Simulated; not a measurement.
# Na2Br8Mn3, r2SCAN: a self-consistent calculation at fixed positions

Program: an electronic-structure code (development build), plane waves with its own PAW datasets. The cell is a crystal's, with a point defect. It was generated, and needn't be a real material.

## Input

Lengths are in Å, energies in eV and positions fractional. Keys for the starting density, mixing and convergence are left out.

```yaml
crystal:
  lattice:
    - [8.021019, -0.186712, -0.028064]
    - [-4.172207, 7.166503, -0.000546]
    - [-4.088987, 2.436329, 7.068342]
  atoms:
    - { symbol: Na, position: [0.175026, 0.859742, 0.47245] }
    - { symbol: Na, position: [0.85512, 0.153651, 0.517888] }
    - { symbol: Br, position: [0.90015, 0.093483, 0.233324] }
    - { symbol: Br, position: [0.895476, 0.584232, 0.209383] }
    - { symbol: Br, position: [0.419064, 0.097422, 0.21061] }
    - { symbol: Mn, position: [0.093921, 0.906797, 0.784613] }
    - { symbol: Br, position: [0.596673, 0.90601, 0.768116] }
    - { symbol: Br, position: [0.085085, 0.404266, 0.795405] }
    - { symbol: Br, position: [0.494916, 0.01944, 0.986745] }
    - { symbol: Mn, position: [0.97842, 0.501844, 0.008231] }
    - { symbol: Mn, position: [0.500004, 0.485311, 0.014491] }
    - { symbol: Br, position: [0.393012, 0.584841, 0.201967] }
    - { symbol: Br, position: [0.582228, 0.407136, 0.776699] }
kpoints:
  mp_grid: { grid: [3, 3, 3], shift: [0.0, 0.5, 0.0] }
magnetization:
  spin_polarized: false
scf:
  occupations: { method: fermi_dirac }
  lower_state_search: "off"
hamiltonian:
  pseudopotentials: { kind: paw }
  xc: r2scan
total_charge: 1
basis:
  ecutwfc: 500
```

## Result

- Free energy: -37032.4960 eV per cell, -2848.6535 eV per atom (its zero depends on the PAW datasets)
- Energy extrapolated to zero smearing: -37032.1874 eV per cell
- Valence electrons: 118
- k-points at the start of the run: 14
- Spin: not polarised

Electrons near each atom are the smooth valence density's integral over a sphere (radii in Å: Na 1.40, Br 1.40, Mn 1.40). The spheres may overlap, only waves up to 11 Å⁻¹ are summed, and the values aren't ionic charges.

| Atom | Electrons |
|---|---|
| Na 1 | 8.14 |
| Na 2 | 8.19 |
| Br 3 | 6.04 |
| Br 4 | 6.05 |
| Br 5 | 6.02 |
| Mn 6 | 13.73 |
| Br 7 | 5.98 |
| Br 8 | 6.00 |
| Br 9 | 5.94 |
| Mn 10 | 13.82 |
| Mn 11 | 13.77 |
| Br 12 | 5.96 |
| Br 13 | 5.97 |

Long-wave Fourier components of the smooth valence density, as its integral over the cell times exp(-iG·r), in electrons:

| h k l | d, Å | Re | Im |
|---|---|---|---|
| 0 0 1 | 7.059 | 28.8 | 5.70 |
| 1 -1 -1 | 6.752 | -4.51 | -9.35 |
| 0 1 0 | 6.713 | -5.59 | 1.33 |
| 1 0 0 | 6.491 | 8.94 | -2.95 |
| 1 -1 0 | 5.894 | -8.32 | -10.2 |
| 0 1 1 | 5.866 | -34.0 | 8.28 |
| 1 0 -1 | 5.766 | -15.0 | -5.81 |
| 1 -1 -2 | 4.256 | -17.6 | 3.27 |
| 0 1 -1 | 4.246 | -25.1 | -8.08 |
| 1 0 1 | 4.170 | -7.58 | 6.29 |
| 1 -2 -1 | 4.146 | 2.47 | 0.29 |
| 2 -1 -1 | 4.007 | -12.1 | -4.15 |
| 1 1 0 | 3.982 | 17.8 | -1.34 |
| 1 -1 1 | 3.633 | 6.71 | -2.90 |

This state isn't known to be the ground state.
